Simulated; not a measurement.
# Zn2P2Ca, BLYP: a self-consistent calculation at fixed positions

Program: an electronic-structure code (development build), plane waves with its own PAW datasets. The cell is strained, with displaced atoms. It was generated, and needn't be a real material.

## Input

Lengths are in Å, energies in eV and positions fractional. Keys for the starting density, mixing and convergence are left out.

```yaml
crystal:
  lattice:
    - [1.956801, 3.492862, 0.042989]
    - [-2.196667, 3.631349, 0.05051]
    - [-0.012732, 0.091386, 6.667909]
  atoms:
    - { symbol: Zn, position: [0.350212, 0.287965, 0.672142] }
    - { symbol: Zn, position: [0.660807, 0.58132, 0.419125] }
    - { symbol: P, position: [0.197197, 0.463811, 0.224777] }
    - { symbol: P, position: [0.69564, 0.63237, 0.765666] }
    - { symbol: Ca, position: [0.013952, 0.007604, 0.030132] }
kpoints:
  mp_grid: { grid: [5, 5, 3], shift: [0.0, 0.0, 0.0] }
magnetization:
  spin_polarized: false
scf:
  occupations: { method: tetrahedron }
  lower_state_search: "off"
hamiltonian:
  pseudopotentials: { kind: paw }
  xc: blyp
basis:
  ecutwfc: 420
```

## Result

- Free energy: -10001.3112 eV per cell, -2000.2622 eV per atom (its zero depends on the PAW datasets)
- Valence electrons: 44
- k-points at the start of the run: 38
- Spin: not polarised

Electrons near each atom are the smooth valence density's integral over a sphere (radii in Å: Zn 1.40, P 1.39, Ca 1.40). The spheres may overlap, only waves up to 11 Å⁻¹ are summed, and the values aren't ionic charges.

| Atom | Electrons |
|---|---|
| Zn 1 | 11.29 |
| Zn 2 | 11.39 |
| P 3 | 4.67 |
| P 4 | 4.68 |
| Ca 5 | 8.67 |

Long-wave Fourier components of the smooth valence density, as its integral over the cell times exp(-iG·r), in electrons:

| h k l | d, Å | Re | Im |
|---|---|---|---|
| 0 0 1 | 6.666 | -5.24 | 2.66 |
| 0 1 0 | 3.691 | -8.20 | -3.42 |
| 1 1 0 | 3.555 | -1.65 | -3.06 |
| 1 0 0 | 3.482 | -3.84 | -0.29 |
| 0 0 2 | 3.333 | 0.98 | -2.37 |
| 0 1 1 | 3.251 | 20.6 | 1.40 |
| 0 1 -1 | 3.207 | 5.46 | -1.33 |
| 1 1 1 | 3.172 | 1.13 | -2.35 |
| 1 1 -1 | 3.103 | 14.3 | 9.80 |
| 1 0 1 | 3.100 | 17.9 | -8.43 |
| 1 0 -1 | 3.072 | 6.17 | 0.91 |
| 0 1 2 | 2.494 | -5.81 | -0.42 |
| 1 1 2 | 2.465 | 19.6 | -4.94 |
| 0 1 -2 | 2.454 | 12.9 | 10.8 |

This state isn't known to be the ground state.
